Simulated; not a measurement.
# SrCd5, PBE: a self-consistent calculation at fixed positions

Program: an electronic-structure code (development build), plane waves with its own PAW datasets. The cell is disordered. It was generated, and needn't be a real material.

## Input

Lengths are in Å, energies in eV and positions fractional. Keys for the starting density, mixing and convergence are left out.

```yaml
crystal:
  lattice:
    - [6.283302, 0.266251, 0.556585]
    - [-0.723091, 5.657185, 0.10162]
    - [-0.270423, -0.709559, 5.141293]
  atoms:
    - { symbol: Sr, position: [0.78766, 0.833729, 0.299753] }
    - { symbol: Cd, position: [0.452831, 0.726206, 0.795359] }
    - { symbol: Cd, position: [0.188923, 0.484833, 0.201364] }
    - { symbol: Cd, position: [0.080049, 0.035267, 0.818875] }
    - { symbol: Cd, position: [0.890193, 0.48898, 0.750915] }
    - { symbol: Cd, position: [0.309509, 0.011349, 0.31014] }
kpoints:
  mp_grid: { grid: [3, 3, 4], shift: [0.5, 0.0, 0.0] }
magnetization:
  spin_polarized: false
scf:
  occupations: { method: fermi_dirac }
  lower_state_search: "off"
hamiltonian:
  pseudopotentials: { kind: paw }
  xc: pbe
basis:
  ecutwfc: 420
```

## Result

- Free energy: -44816.4692 eV per cell, -7469.4115 eV per atom (its zero depends on the PAW datasets)
- Energy extrapolated to zero smearing: -44816.4079 eV per cell
- Valence electrons: 110
- k-points at the start of the run: 19
- Spin: not polarised

Electrons near each atom are the smooth valence density's integral over a sphere (radii in Å: Sr 1.40, Cd 1.40). The spheres may overlap, only waves up to 11 Å⁻¹ are summed, and the values aren't ionic charges.

| Atom | Electrons |
|---|---|
| Sr 1 | 8.03 |
| Cd 2 | 18.67 |
| Cd 3 | 18.68 |
| Cd 4 | 18.74 |
| Cd 5 | 18.67 |
| Cd 6 | 18.73 |

Long-wave Fourier components of the smooth valence density, as its integral over the cell times exp(-iG·r), in electrons:

| h k l | d, Å | Re | Im |
|---|---|---|---|
| 1 0 0 | 6.290 | 14.5 | -28.3 |
| 0 1 0 | 5.651 | 0.82 | 16.0 |
| 0 0 1 | 5.164 | 8.77 | 10.1 |
| 1 -1 0 | 4.381 | -3.24 | 3.98 |
| 1 1 0 | 4.046 | -11.4 | -31.6 |
| 0 1 -1 | 4.038 | 2.42 | 7.83 |
| 1 0 1 | 4.032 | -15.7 | 3.36 |
| 1 0 -1 | 3.951 | 25.7 | -13.7 |
| 0 1 1 | 3.620 | -13.4 | -4.86 |
| 1 -1 1 | 3.517 | 4.21 | 13.4 |
| 1 1 -1 | 3.290 | -26.5 | -20.8 |
| 1 -1 -1 | 3.189 | 3.73 | 8.62 |
| 2 0 0 | 3.145 | -2.71 | 11.6 |
| 1 1 1 | 3.089 | 40.0 | 19.7 |

This state isn't known to be the ground state.
